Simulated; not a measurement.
# Ru3LaB2, HSE06: a self-consistent calculation at fixed positions

Program: an electronic-structure code (development build), plane waves with its own PAW datasets. The cell is a known structure type with other elements put in, at an estimated volume. It was generated, and needn't be a real material.

## Input

Lengths are in Å, energies in eV and positions fractional. Keys for the starting density, mixing and convergence are left out.

```yaml
crystal:
  lattice:
    - [2.821, 4.886113, 0.0]
    - [-2.821, 4.886113, 0.0]
    - [0.0, 0.0, 3.128566]
  atoms:
    - { symbol: Ru, position: [0.5, 0.5, 0.5] }
    - { symbol: Ru, position: [0.5, 0.0, 0.5] }
    - { symbol: Ru, position: [0.0, 0.5, 0.5] }
    - { symbol: La, position: [0.0, 0.0, 0.0] }
    - { symbol: B, position: [0.3333, 0.3334, 0.0] }
    - { symbol: B, position: [0.6666, 0.6667, 0.0] }
kpoints:
  mp_grid: { grid: [2, 2, 4], shift: [0, 0, 0] }
magnetization:
  spin_polarized: false
scf:
  occupations: { method: fermi_dirac }
hamiltonian:
  pseudopotentials: { kind: paw }
  xc: hse06
basis:
  ecutwfc: 420
```

## Result

The hybrid ran on the mesh above. Its free energy and density were then corrected to a 4×4×6 mesh, by adding the change that a PBE run showed between the two meshes.

- Free energy: -24210.3659 eV per cell, -4035.0610 eV per atom (its zero depends on the PAW datasets)
- Valence electrons: 65
- k-points at the start of the run: 9
- Spin: not polarised

Electrons near each atom are the smooth valence density's integral over a sphere (radii in Å: Ru 1.40, La 1.40, B 1.15). The spheres may overlap, only waves up to 11 Å⁻¹ are summed, and the values aren't ionic charges.

| Atom | Electrons |
|---|---|
| Ru 1 | 15.36 |
| Ru 2 | 15.36 |
| Ru 3 | 15.36 |
| La 4 | 8.27 |
| B 5 | 2.91 |
| B 6 | 2.91 |

Long-wave Fourier components of the smooth valence density, as the integral over the cell of the density times exp(-iG·r), in electrons:

| h k l | d, Å | Re | Im |
|---|---|---|---|
| 0 1 0 | 4.886 | -8.11 | 0.00 |
| 1 0 0 | 4.886 | -8.11 | 0.00 |
| 1 1 0 | 4.886 | -8.11 | 0.00 |
| 0 0 1 | 3.129 | -22.9 | 0.00 |
| 1 -1 0 | 2.821 | -3.37 | 0.00 |
| 1 2 0 | 2.821 | -3.37 | 0.00 |
| 2 1 0 | 2.821 | -3.37 | 0.00 |
| 0 1 1 | 2.635 | 10.5 | 0.00 |
| 0 1 -1 | 2.635 | 10.5 | 0.00 |
| 1 0 1 | 2.635 | 10.5 | 0.00 |
| 1 0 -1 | 2.635 | 10.5 | 0.00 |
| 1 1 1 | 2.635 | 10.5 | 0.00 |
| 1 1 -1 | 2.635 | 10.5 | 0.00 |
| 0 2 0 | 2.443 | 24.7 | 0.00 |

This state isn't known to be the ground state.
